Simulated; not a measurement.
# Ge6Ta3, PBE: a self-consistent calculation at fixed positions

Program: an electronic-structure code (development build), plane waves with its own PAW datasets. The cell is strained, with displaced atoms. It was generated, and needn't be a real material.

## Input

Lengths are in Å, energies in eV and positions fractional. Keys for the starting density, mixing and convergence are left out.

```yaml
crystal:
  lattice:
    - [2.430712, 4.175449, 0.011606]
    - [-2.409762, 4.163354, -0.022506]
    - [0.046491, -0.008577, 6.543951]
  atoms:
    - { symbol: Ge, position: [0.165937, 0.159574, 0.494235] }
    - { symbol: Ge, position: [0.824897, 0.326385, 0.839606] }
    - { symbol: Ge, position: [0.67091, 0.16467, 0.18129] }
    - { symbol: Ge, position: [0.855863, 0.811513, 0.49586] }
    - { symbol: Ge, position: [0.166651, 0.687193, 0.828082] }
    - { symbol: Ge, position: [0.324075, 0.83665, 0.166166] }
    - { symbol: Ta, position: [0.513528, 0.4809, 0.503739] }
    - { symbol: Ta, position: [0.511939, 0.992624, 0.833823] }
    - { symbol: Ta, position: [0.991536, 0.510716, 0.156215] }
kpoints:
  mp_grid: { grid: [4, 4, 3], shift: [0.0, 0.0, 0.5] }
magnetization:
  spin_polarized: false
scf:
  occupations: { method: fermi_dirac }
  lower_state_search: "off"
hamiltonian:
  pseudopotentials: { kind: paw }
  xc: pbe
basis:
  ecutwfc: 420
```

## Result

- Free energy: -55567.4803 eV per cell, -6174.1645 eV per atom (its zero depends on the PAW datasets)
- Energy extrapolated to zero smearing: -55567.4469 eV per cell
- Valence electrons: 123
- k-points at the start of the run: 26
- Spin: not polarised

Electrons near each atom are the smooth valence density's integral over a sphere (radii in Å: Ge 1.40, Ta 1.40). The spheres may overlap, only waves up to 11 Å⁻¹ are summed, and the values aren't ionic charges.

| Atom | Electrons |
|---|---|
| Ge 1 | 13.44 |
| Ge 2 | 13.52 |
| Ge 3 | 13.52 |
| Ge 4 | 13.51 |
| Ge 5 | 13.52 |
| Ge 6 | 13.48 |
| Ta 7 | 11.56 |
| Ta 8 | 11.49 |
| Ta 9 | 11.53 |

Long-wave Fourier components of the smooth valence density, as its integral over the cell times exp(-iG·r), in electrons:

| h k l | d, Å | Re | Im |
|---|---|---|---|
| 0 0 1 | 6.543 | -0.27 | -0.73 |
| 1 0 0 | 4.195 | 4.09 | 1.20 |
| 0 1 0 | 4.177 | 3.51 | 1.25 |
| 1 1 0 | 4.169 | 5.53 | 0.39 |
| 1 0 1 | 3.549 | -2.87 | 4.01 |
| 0 1 -1 | 3.543 | -0.72 | 5.38 |
| 1 1 -1 | 3.521 | 5.07 | -2.53 |
| 1 0 -1 | 3.514 | -3.09 | -3.02 |
| 1 1 1 | 3.512 | 5.43 | 0.11 |
| 0 1 1 | 3.499 | -2.82 | -3.67 |
| 0 0 2 | 3.272 | -0.46 | 1.57 |
| 1 0 2 | 2.594 | 4.03 | 4.33 |
| 0 1 -2 | 2.593 | -0.76 | 3.32 |
| 1 1 -2 | 2.577 | -8.80 | -3.24 |

This state isn't known to be the ground state.
